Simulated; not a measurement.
# Rb2Cu2S8, a composed functional: a self-consistent calculation at fixed positions

Program: an electronic-structure code (development build), plane waves with its own PAW datasets. The cell is a slab in vacuum. It was generated, and needn't be a real material.

## Input

Lengths are in Å, energies in eV and positions fractional. Keys for the starting density, mixing and convergence are left out.

```yaml
crystal:
  lattice:
    - [3.905724, 0.0, 0.0]
    - [0.040303, -10.082541, 0.0]
    - [0.0, 0.0, 22.60090299]
  atoms:
    - { symbol: Rb, position: [0.179117, 0.744955, 0.62390883] }
    - { symbol: Rb, position: [0.685796, 0.248566, 0.60766145] }
    - { symbol: Cu, position: [0.661221, 0.74188, 0.4795064] }
    - { symbol: Cu, position: [0.718449, 0.257484, 0.44752627] }
    - { symbol: S, position: [0.173748, 0.027076, 0.46464015] }
    - { symbol: S, position: [0.197914, 0.538731, 0.47513048] }
    - { symbol: S, position: [0.195838, 0.756597, 0.4356072] }
    - { symbol: S, position: [0.170712, 0.254018, 0.50494162] }
    - { symbol: S, position: [0.67513, 0.930605, 0.54023455] }
    - { symbol: S, position: [0.728159, 0.424377, 0.37609117] }
    - { symbol: S, position: [0.714769, 0.050322, 0.38211935] }
    - { symbol: S, position: [0.647937, 0.571214, 0.53474517] }
kpoints:
  mp_grid: { grid: [5, 2, 1], shift: [0.0, 0.5, 0.0] }
magnetization:
  spin_polarized: false
scf:
  occupations: { method: gaussian, width: 0.1448 }
  lower_state_search: "off"
hamiltonian:
  pseudopotentials: { kind: paw }
  xc: { exchange: r2scan, correlation: pbesol }
efield:
  axis: 3
  dipole_correction: true
basis:
  ecutwfc: 500
```

## Result

- Free energy: -27105.0971 eV per cell, -2258.7581 eV per atom (its zero depends on the PAW datasets)
- Energy extrapolated to zero smearing: -27105.0413 eV per cell
- Valence electrons: 104
- k-points at the start of the run: 5
- Spin: not polarised

Electrons near each atom are the smooth valence density's integral over a sphere (radii in Å: Rb 1.40, Cu 1.40, S 1.32). The spheres may overlap, only waves up to 11 Å⁻¹ are summed, and the values aren't ionic charges.

| Atom | Electrons |
|---|---|
| Rb 1 | 7.48 |
| Rb 2 | 7.49 |
| Cu 3 | 19.15 |
| Cu 4 | 18.53 |
| S 5 | 4.84 |
| S 6 | 5.08 |
| S 7 | 5.39 |
| S 8 | 5.37 |
| S 9 | 5.19 |
| S 10 | 4.94 |
| S 11 | 4.94 |
| S 12 | 5.46 |

Long-wave Fourier components of the smooth valence density, as its integral over the cell times exp(-iG·r), in electrons:

| h k l | d, Å | Re | Im |
|---|---|---|---|
| 0 0 1 | 22.601 | -92.8 | -6.79 |
| 0 0 2 | 11.300 | 65.5 | 13.8 |
| 0 1 0 | 10.082 | -1.49 | 0.90 |
| 0 1 1 | 9.208 | -4.51 | -1.79 |
| 0 1 -1 | 9.208 | 7.29 | -1.76 |
| 0 0 3 | 7.534 | -35.2 | -20.2 |
| 0 1 2 | 7.523 | 7.28 | 4.27 |
| 0 1 -2 | 7.523 | -9.94 | 4.18 |
| 0 1 3 | 6.035 | -5.71 | -7.76 |
| 0 1 -3 | 6.035 | 9.00 | -7.57 |
| 0 0 4 | 5.650 | 13.7 | 25.4 |
| 0 2 0 | 5.041 | -36.0 | -2.41 |
| 0 1 4 | 4.929 | 1.70 | 11.2 |
| 0 1 -4 | 4.929 | -6.20 | 11.2 |

This state isn't known to be the ground state.
